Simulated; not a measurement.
# NiFe, PBE: a self-consistent calculation at fixed positions

Program: an electronic-structure code (development build), plane waves with its own PAW datasets. The cell is a known structure type with other elements put in, at an estimated volume. It was generated, and needn't be a real material.

## Input

Lengths are in Å, energies in eV and positions fractional. Keys for the starting density, mixing and convergence are left out.

```yaml
crystal:
  lattice:
    - [2.803583, 0.0, 0.0]
    - [0.0, 2.803583, 0.0]
    - [0.0, 0.0, 2.803583]
  atoms:
    - { symbol: Ni, position: [0.0, 0.0, 0.0] }
    - { symbol: Fe, position: [0.5, 0.5, 0.5] }
kpoints:
  mp_grid: { grid: [6, 6, 6], shift: [0.0, 0.0, 0.0] }
magnetization:
  spin_polarized: false
scf:
  occupations: { method: fermi_dirac }
  lower_state_search: "off"
hamiltonian:
  pseudopotentials: { kind: paw }
  xc: pbe
basis:
  ecutwfc: 420
```

## Result

- Free energy: -10319.5029 eV per cell, -5159.7514 eV per atom (its zero depends on the PAW datasets)
- Energy extrapolated to zero smearing: -10319.4325 eV per cell
- Valence electrons: 34
- k-points at the start of the run: 20
- Spin: not polarised

Electrons near each atom are the smooth valence density's integral over a sphere (radii in Å: Ni 1.38, Fe 1.40). The spheres may overlap, only waves up to 11 Å⁻¹ are summed, and the values aren't ionic charges.

| Atom | Electrons |
|---|---|
| Ni 1 | 17.99 |
| Fe 2 | 15.99 |

Long-wave Fourier components of the smooth valence density, as the integral over the cell of the density times exp(-iG·r), in electrons:

| h k l | d, Å | Re | Im |
|---|---|---|---|
| 0 0 1 | 2.804 | 2.16 | 0.00 |
| 0 1 0 | 2.804 | 2.16 | 0.00 |
| 1 0 0 | 2.804 | 2.16 | 0.00 |
| 0 1 1 | 1.982 | 18.6 | 0.00 |
| 0 1 -1 | 1.982 | 18.6 | 0.00 |
| 1 0 1 | 1.982 | 18.6 | 0.00 |
| 1 0 -1 | 1.982 | 18.6 | 0.00 |
| 1 1 0 | 1.982 | 18.6 | 0.00 |
| 1 -1 0 | 1.982 | 18.6 | 0.00 |
| 1 1 1 | 1.619 | 1.93 | 0.00 |
| 1 1 -1 | 1.619 | 1.93 | 0.00 |
| 1 -1 1 | 1.619 | 1.93 | 0.00 |
| 1 -1 -1 | 1.619 | 1.93 | 0.00 |
| 0 0 2 | 1.402 | 12.5 | 0.00 |

This state isn't known to be the ground state. Spin polarisation was switched off, and a magnetic state may lie much lower.
